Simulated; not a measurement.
# HgYb, a composed functional: a self-consistent calculation at fixed positions

Program: an electronic-structure code (development build), plane waves with its own PAW datasets. The cell is a known structure type with other elements put in, at an estimated volume. It was generated, and needn't be a real material.

## Input

Lengths are in Å, energies in eV and positions fractional. Keys for the starting density, mixing and convergence are left out.

```yaml
crystal:
  lattice:
    - [3.631157, 0.0, 0.0]
    - [0.0, 3.631157, 0.0]
    - [0.0, 0.0, 3.631157]
  atoms:
    - { symbol: Hg, position: [0.0, 0.0, 0.0] }
    - { symbol: Yb, position: [0.5, 0.5, 0.5] }
kpoints:
  mp_grid: { grid: [5, 5, 5], shift: [0.0, 0.0, 0.0] }
magnetization:
  spin_polarized: false
scf:
  occupations: { method: fermi_dirac, width: 0.061 }
  lower_state_search: standard
hamiltonian:
  pseudopotentials: { kind: paw }
  xc: { exchange: r2scan, correlation: pbe }
basis:
  ecutwfc: 500
```

## Result

- Free energy: -27630.7638 eV per cell, -13815.3819 eV per atom (its zero depends on the PAW datasets)
- Energy extrapolated to zero smearing: -27630.7422 eV per cell
- Valence electrons: 44
- k-points at the start of the run: 10
- Spin: not polarised

Electrons near each atom are the smooth valence density's integral over a sphere (radii in Å: Hg 1.40, Yb 1.40). The spheres may overlap, only waves up to 11 Å⁻¹ are summed, and the values aren't ionic charges.

| Atom | Electrons |
|---|---|
| Hg 1 | 18.73 |
| Yb 2 | 22.04 |

Long-wave Fourier components of the smooth valence density, as its integral over the cell times exp(-iG·r), in electrons:

| h k l | d, Å | Re | Im |
|---|---|---|---|
| 0 0 1 | 3.631 | -3.75 | 0.00 |
| 0 1 0 | 3.631 | -3.75 | 0.00 |
| 1 0 0 | 3.631 | -3.75 | 0.00 |
| 0 1 1 | 2.568 | 25.6 | 0.00 |
| 0 1 -1 | 2.568 | 25.6 | 0.00 |
| 1 0 1 | 2.568 | 25.6 | 0.00 |
| 1 0 -1 | 2.568 | 25.6 | 0.00 |
| 1 1 0 | 2.568 | 25.6 | 0.00 |
| 1 -1 0 | 2.568 | 25.6 | 0.00 |
| 1 1 1 | 2.096 | -4.37 | 0.00 |
| 1 1 -1 | 2.096 | -4.37 | 0.00 |
| 1 -1 1 | 2.096 | -4.37 | 0.00 |
| 1 -1 -1 | 2.096 | -4.37 | 0.00 |
| 0 0 2 | 1.816 | 17.2 | 0.00 |

This state isn't known to be the ground state.
